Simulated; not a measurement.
# Y2Cr3GeSi, r2SCAN: a self-consistent calculation at fixed positions

Program: an electronic-structure code (development build), plane waves with its own PAW datasets. The cell is a crystal's, with a point defect. It was generated, and needn't be a real material.

## Input

Lengths are in Å, energies in eV and positions fractional. Keys for the starting density, mixing and convergence are left out.

```yaml
crystal:
  lattice:
    - [-0.044006, 4.095928, -0.195643]
    - [5.282753, -2.103688, 0.150767]
    - [1.274604, 0.300306, -6.437488]
  atoms:
    - { symbol: "Y", position: [0.488082, 0.241828, 0.647738] }
    - { symbol: "Y", position: [0.392502, 0.77597, 0.27785] }
    - { symbol: Cr, position: [0.269285, 0.59979, 0.87593] }
    - { symbol: Cr, position: [0.620291, 0.338154, 0.165159] }
    - { symbol: Cr, position: [0.059276, 0.004229, 0.003611] }
    - { symbol: Ge, position: [0.076839, 0.227406, 0.404503] }
    - { symbol: Si, position: [0.872677, 0.803467, 0.641428] }
kpoints:
  mp_grid: { grid: [5, 4, 3], shift: [0.5, 0.5, 0.0] }
magnetization:
  spin_polarized: false
scf:
  occupations: { method: fermi_dirac }
  lower_state_search: "off"
hamiltonian:
  pseudopotentials: { kind: paw }
  xc: r2scan
basis:
  ecutwfc: 500
```

## Result

- Free energy: -22804.2120 eV per cell, -3257.7446 eV per atom (its zero depends on the PAW datasets)
- Energy extrapolated to zero smearing: -22804.0589 eV per cell
- Valence electrons: 82
- k-points at the start of the run: 30
- Spin: not polarised

Electrons near each atom are the smooth valence density's integral over a sphere (radii in Å: Y 1.40, Cr 1.40, Ge 1.40, Si 1.40). The spheres may overlap, only waves up to 11 Å⁻¹ are summed, and the values aren't ionic charges.

| Atom | Electrons |
|---|---|
| Y 1 | 9.15 |
| Y 2 | 8.94 |
| Cr 3 | 13.00 |
| Cr 4 | 13.14 |
| Cr 5 | 13.13 |
| Ge 6 | 13.40 |
| Si 7 | 3.36 |

Long-wave Fourier components of the smooth valence density, as its integral over the cell times exp(-iG·r), in electrons:

| h k l | d, Å | Re | Im |
|---|---|---|---|
| 0 0 1 | 6.428 | 8.71 | -8.75 |
| 0 1 0 | 5.168 | 0.32 | -13.2 |
| 0 1 1 | 4.453 | -8.37 | 8.10 |
| 1 -1 0 | 3.848 | 6.07 | 1.00 |
| 1 0 0 | 3.746 | -0.03 | -15.6 |
| 0 1 -1 | 3.704 | 7.64 | 12.8 |
| 1 0 1 | 3.481 | 7.10 | -2.39 |
| 1 -1 1 | 3.333 | -1.12 | -5.68 |
| 1 -1 -1 | 3.271 | 0.81 | -5.87 |
| 0 0 2 | 3.214 | 1.68 | 5.37 |
| 1 0 -1 | 3.037 | -5.22 | -3.24 |
| 0 1 2 | 2.991 | 1.92 | -6.13 |
| 1 -2 0 | 2.685 | 24.4 | 5.83 |
| 1 0 2 | 2.652 | 36.7 | 9.06 |

This state isn't known to be the ground state.
